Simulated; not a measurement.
# Rh10Hf6, LDA: a self-consistent calculation at fixed positions

Program: an electronic-structure code (development build), plane waves with its own PAW datasets. The cell is strained, with displaced atoms. It was generated, and needn't be a real material.

## Input

Lengths are in Å, energies in eV and positions fractional. Keys for the starting density, mixing and convergence are left out.

```yaml
crystal:
  lattice:
    - [5.468663, -0.082747, -0.098014]
    - [-0.159118, 10.593276, -0.011029]
    - [-0.074653, -0.004369, 4.100028]
  atoms:
    - { symbol: Rh, position: [0.297131, 0.379833, 0.526593] }
    - { symbol: Rh, position: [0.699504, 0.627816, 0.512417] }
    - { symbol: Rh, position: [0.790217, 0.111287, 0.512884] }
    - { symbol: Rh, position: [0.191872, 0.876012, 0.498533] }
    - { symbol: Hf, position: [0.991459, 0.987388, 0.977931] }
    - { symbol: Hf, position: [0.504768, 0.506339, 0.02168] }
    - { symbol: Hf, position: [0.347889, 0.126239, 0.511459] }
    - { symbol: Hf, position: [0.649108, 0.875726, 0.501043] }
    - { symbol: Hf, position: [0.858767, 0.362912, 0.532878] }
    - { symbol: Hf, position: [0.160285, 0.635416, 0.493303] }
    - { symbol: Rh, position: [0.975668, 0.502688, 0.997153] }
    - { symbol: Rh, position: [0.506252, 0.995456, 0.993642] }
    - { symbol: Rh, position: [0.111094, 0.224763, 0.019785] }
    - { symbol: Rh, position: [0.894723, 0.754888, 0.026567] }
    - { symbol: Rh, position: [0.614435, 0.273691, 0.019733] }
    - { symbol: Rh, position: [0.380954, 0.72805, 0.030877] }
kpoints:
  mp_grid: { grid: [4, 2, 5], shift: [0.5, 0.0, 0.0] }
magnetization:
  spin_polarized: false
scf:
  occupations: { method: fermi_dirac }
  lower_state_search: "off"
hamiltonian:
  pseudopotentials: { kind: paw }
  xc: lda
basis:
  ecutwfc: 420
```

## Result

- Free energy: -155659.1600 eV per cell, -9728.6975 eV per atom (its zero depends on the PAW datasets)
- Energy extrapolated to zero smearing: -155659.0653 eV per cell
- Valence electrons: 326
- k-points at the start of the run: 20
- Spin: not polarised

Electrons near each atom are the smooth valence density's integral over a sphere (radii in Å: Rh 1.40, Hf 1.40). The spheres may overlap, only waves up to 11 Å⁻¹ are summed, and the values aren't ionic charges.

| Atom | Electrons |
|---|---|
| Rh 1 | 16.64 |
| Rh 2 | 16.71 |
| Rh 3 | 16.73 |
| Rh 4 | 16.75 |
| Hf 5 | 24.55 |
| Hf 6 | 24.54 |
| Hf 7 | 24.47 |
| Hf 8 | 24.56 |
| Hf 9 | 24.54 |
| Hf 10 | 24.58 |
| Rh 11 | 16.69 |
| Rh 12 | 16.73 |
| Rh 13 | 16.52 |
| Rh 14 | 16.65 |
| Rh 15 | 16.54 |
| Rh 16 | 16.70 |

Long-wave Fourier components of the smooth valence density, as its integral over the cell times exp(-iG·r), in electrons:

| h k l | d, Å | Re | Im |
|---|---|---|---|
| 0 1 0 | 10.590 | 1.76 | 5.07 |
| 1 0 0 | 5.464 | 0.82 | 2.55 |
| 0 2 0 | 5.295 | 13.9 | -1.10 |
| 1 -1 0 | 4.917 | -3.48 | -0.07 |
| 1 1 0 | 4.797 | -0.05 | 0.95 |
| 0 0 1 | 4.098 | -15.1 | 1.96 |
| 1 -2 0 | 3.861 | 20.0 | 1.31 |
| 0 1 -1 | 3.826 | -11.8 | -1.96 |
| 0 1 1 | 3.818 | 3.12 | 4.98 |
| 1 2 0 | 3.746 | -28.2 | 9.52 |
| 0 3 0 | 3.530 | 10.3 | 5.05 |
| 1 0 -1 | 3.337 | 4.00 | -0.83 |
| 0 2 -1 | 3.245 | 22.4 | -7.78 |
| 0 2 1 | 3.236 | 13.6 | 6.60 |

This state isn't known to be the ground state.
